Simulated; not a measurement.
# Ba2PdO3, PBE: a self-consistent calculation at fixed positions

Program: an electronic-structure code (development build), plane waves with its own PAW datasets. The cell is strained, with displaced atoms. It was generated, and needn't be a real material.

## Input

Lengths are in Å, energies in eV and positions fractional. Keys for the starting density, mixing and convergence are left out.

```yaml
crystal:
  lattice:
    - [0.204179, 0.129967, 3.968107]
    - [-0.064657, -3.982154, -0.138226]
    - [6.926788, 2.031755, -1.560068]
  atoms:
    - { symbol: Ba, position: [0.415312, 0.356972, 0.712355] }
    - { symbol: Ba, position: [0.66867, 0.722703, 0.305705] }
    - { symbol: Pd, position: [0.037741, 0.934139, 0.989426] }
    - { symbol: O, position: [0.966724, 0.513307, 0.999474] }
    - { symbol: O, position: [0.128543, 0.067061, 0.258246] }
    - { symbol: O, position: [0.891703, 0.785948, 0.701995] }
kpoints:
  mp_grid: { grid: [5, 5, 3], shift: [0.0, 0.0, 0.5] }
magnetization:
  spin_polarized: false
scf:
  occupations: { method: fermi_dirac, width: 0.0715 }
  lower_state_search: "off"
hamiltonian:
  pseudopotentials: { kind: paw }
  xc: pbe
basis:
  ecutwfc: 420
```

## Result

- Free energy: -20576.3377 eV per cell, -3429.3896 eV per atom (its zero depends on the PAW datasets)
- Energy extrapolated to zero smearing: -20576.3376 eV per cell
- Valence electrons: 56
- k-points at the start of the run: 38
- Spin: not polarised

Electrons near each atom are the smooth valence density's integral over a sphere (radii in Å: Ba 1.40, Pd 1.40, O 0.95). The spheres may overlap, only waves up to 11 Å⁻¹ are summed, and the values aren't ionic charges.

| Atom | Electrons |
|---|---|
| Ba 1 | 7.43 |
| Ba 2 | 7.47 |
| Pd 3 | 18.31 |
| O 4 | 5.81 |
| O 5 | 5.71 |
| O 6 | 5.63 |

Long-wave Fourier components of the smooth valence density, as its integral over the cell times exp(-iG·r), in electrons:

| h k l | d, Å | Re | Im |
|---|---|---|---|
| 0 0 1 | 6.967 | 15.6 | 1.13 |
| 1 0 0 | 3.901 | 19.0 | -0.76 |
| 0 1 -1 | 3.849 | 6.56 | 8.66 |
| 0 1 0 | 3.796 | 9.17 | 9.77 |
| 1 0 -1 | 3.701 | 18.4 | -3.03 |
| 0 0 2 | 3.484 | 1.18 | 0.28 |
| 1 0 1 | 3.168 | 15.2 | -3.62 |
| 0 1 -2 | 3.060 | 4.99 | 1.16 |
| 0 1 1 | 2.981 | 5.65 | -0.75 |
| 1 -1 0 | 2.896 | 18.3 | -12.6 |
| 1 0 -2 | 2.869 | 12.9 | -1.49 |
| 1 -1 1 | 2.767 | 4.85 | -7.08 |
| 1 1 -1 | 2.713 | 19.5 | 0.40 |
| 1 -1 -1 | 2.591 | -1.43 | -6.39 |

This state isn't known to be the ground state.
